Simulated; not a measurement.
# TmBi2O4Yb, r2SCAN: a self-consistent calculation at fixed positions

Program: an electronic-structure code (development build), plane waves with its own PAW datasets. The cell is a known structure type with other elements put in, at an estimated volume. It was generated, and needn't be a real material.

## Input

Lengths are in Å, energies in eV and positions fractional. Keys for the starting density, mixing and convergence are left out.

```yaml
crystal:
  lattice:
    - [3.823904, 0.0, 0.0]
    - [0.0, 3.823904, 0.0]
    - [0.0, 0.0, 8.848604]
  atoms:
    - { symbol: Tm, position: [0.0, 0.0, 0.5] }
    - { symbol: Bi, position: [0.5, 0.5, 0.7194] }
    - { symbol: Bi, position: [0.5, 0.5, 0.2806] }
    - { symbol: O, position: [0.5, 0.0, 0.847] }
    - { symbol: O, position: [0.0, 0.5, 0.847] }
    - { symbol: O, position: [0.5, 0.0, 0.153] }
    - { symbol: O, position: [0.0, 0.5, 0.153] }
    - { symbol: Yb, position: [0.0, 0.0, 0.0] }
kpoints:
  mp_grid: { grid: [5, 5, 2], shift: [0.0, 0.0, 0.0] }
magnetization:
  spin_polarized: false
scf:
  occupations: { method: fermi_dirac, width: 0.0351 }
  lower_state_search: standard
hamiltonian:
  pseudopotentials: { kind: paw }
  xc: r2scan
basis:
  ecutwfc: 500
```

## Result

- Free energy: -53825.6406 eV per cell, -6728.2051 eV per atom (its zero depends on the PAW datasets)
- Energy extrapolated to zero smearing: -53825.5920 eV per cell
- Valence electrons: 101
- k-points at the start of the run: 26 (the crystal's symmetry wasn't imposed)
- Spin: not polarised

Electrons near each atom are the smooth valence density's integral over a sphere (radii in Å: Tm 1.40, Bi 1.40, O 0.95, Yb 1.40). The spheres may overlap, only waves up to 11 Å⁻¹ are summed, and the values aren't ionic charges.

| Atom | Electrons |
|---|---|
| Tm 1 | 20.95 |
| Bi 2 | 12.88 |
| Bi 3 | 12.88 |
| O 4 | 5.73 |
| O 5 | 5.73 |
| O 6 | 5.73 |
| O 7 | 5.73 |
| Yb 8 | 22.16 |

Long-wave Fourier components of the smooth valence density, as its integral over the cell times exp(-iG·r), in electrons:

| h k l | d, Å | Re | Im |
|---|---|---|---|
| 0 0 1 | 8.849 | 9.12 | 0.00 |
| 0 0 2 | 4.424 | 11.4 | 0.00 |
| 0 1 0 | 3.824 | 16.9 | 0.00 |
| 1 0 0 | 3.824 | 16.9 | 0.00 |
| 0 1 1 | 3.510 | 4.43 | 0.00 |
| 0 1 -1 | 3.510 | 4.43 | 0.00 |
| 1 0 1 | 3.510 | 4.43 | 0.00 |
| 1 0 -1 | 3.510 | 4.43 | 0.00 |
| 0 0 3 | 2.950 | -8.42 | 0.00 |
| 0 1 2 | 2.893 | 45.6 | 0.00 |
| 0 1 -2 | 2.893 | 45.6 | 0.00 |
| 1 0 2 | 2.893 | 45.6 | 0.00 |
| 1 0 -2 | 2.893 | 45.6 | 0.00 |
| 1 1 0 | 2.704 | 27.2 | 0.00 |

This state isn't known to be the ground state.
